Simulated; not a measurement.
# MnSb2O6, a composed functional: a self-consistent calculation at fixed positions

Program: an electronic-structure code (development build), plane waves with its own PAW datasets. The cell is strained, with displaced atoms. It was generated, and needn't be a real material.

## Input

Lengths are in Å, energies in eV and positions fractional. Keys for the starting density, mixing and convergence are left out.

```yaml
crystal:
  lattice:
    - [5.178121, -0.006528, 0.00991]
    - [-2.594709, 4.506434, -0.015952]
    - [0.008875, -0.011372, 4.686716]
  atoms:
    - { symbol: Mn, position: [0.014063, 0.013434, 0.992228] }
    - { symbol: Sb, position: [0.349233, 0.640534, 0.504137] }
    - { symbol: Sb, position: [0.637228, 0.338383, 0.521147] }
    - { symbol: O, position: [0.358281, 0.009898, 0.28095] }
    - { symbol: O, position: [0.970618, 0.335543, 0.252776] }
    - { symbol: O, position: [0.660037, 0.66281, 0.25713] }
    - { symbol: O, position: [0.031511, 0.646076, 0.76354] }
    - { symbol: O, position: [0.654898, 0.032966, 0.697571] }
    - { symbol: O, position: [0.373942, 0.342268, 0.69822] }
kpoints:
  mp_grid: { grid: [4, 4, 4], shift: [0.0, 0.0, 0.0] }
magnetization:
  spin_polarized: false
scf:
  occupations: { method: fermi_dirac }
  lower_state_search: "off"
hamiltonian:
  pseudopotentials: { kind: paw }
  xc: { exchange: { slater: 0.13, rpbe: 0.87 }, correlation: pbe }
basis:
  ecutwfc: 420
```

## Result

- Free energy: -20209.7140 eV per cell, -2245.5238 eV per atom (its zero depends on the PAW datasets)
- Energy extrapolated to zero smearing: -20209.5803 eV per cell
- Valence electrons: 81
- k-points at the start of the run: 36
- Spin: not polarised

Electrons near each atom are the smooth valence density's integral over a sphere (radii in Å: Mn 1.40, Sb 1.40, O 0.95). The spheres may overlap, only waves up to 11 Å⁻¹ are summed, and the values aren't ionic charges.

| Atom | Electrons |
|---|---|
| Mn 1 | 13.98 |
| Sb 2 | 13.89 |
| Sb 3 | 15.07 |
| O 4 | 5.72 |
| O 5 | 5.61 |
| O 6 | 5.73 |
| O 7 | 5.63 |
| O 8 | 5.82 |
| O 9 | 6.17 |

Long-wave Fourier components of the smooth valence density, as its integral over the cell times exp(-iG·r), in electrons:

| h k l | d, Å | Re | Im |
|---|---|---|---|
| 0 0 1 | 4.687 | -14.6 | 1.80 |
| 0 1 0 | 4.503 | -1.71 | -3.59 |
| 1 -1 0 | 4.494 | 2.04 | -1.04 |
| 1 0 0 | 4.484 | -3.91 | -0.76 |
| 0 1 -1 | 3.255 | 18.2 | 2.52 |
| 1 -1 1 | 3.253 | 17.2 | -1.77 |
| 1 0 1 | 3.241 | 25.8 | -0.82 |
| 0 1 1 | 3.239 | 21.2 | 0.62 |
| 1 0 -1 | 3.239 | 24.0 | 0.47 |
| 1 -1 -1 | 3.234 | 13.8 | 0.62 |
| 1 -2 0 | 2.600 | 13.3 | -1.32 |
| 1 1 0 | 2.594 | 14.6 | 1.07 |
| 2 -1 0 | 2.589 | 9.65 | 0.87 |
| 0 0 2 | 2.343 | 2.76 | -3.43 |

This state isn't known to be the ground state.
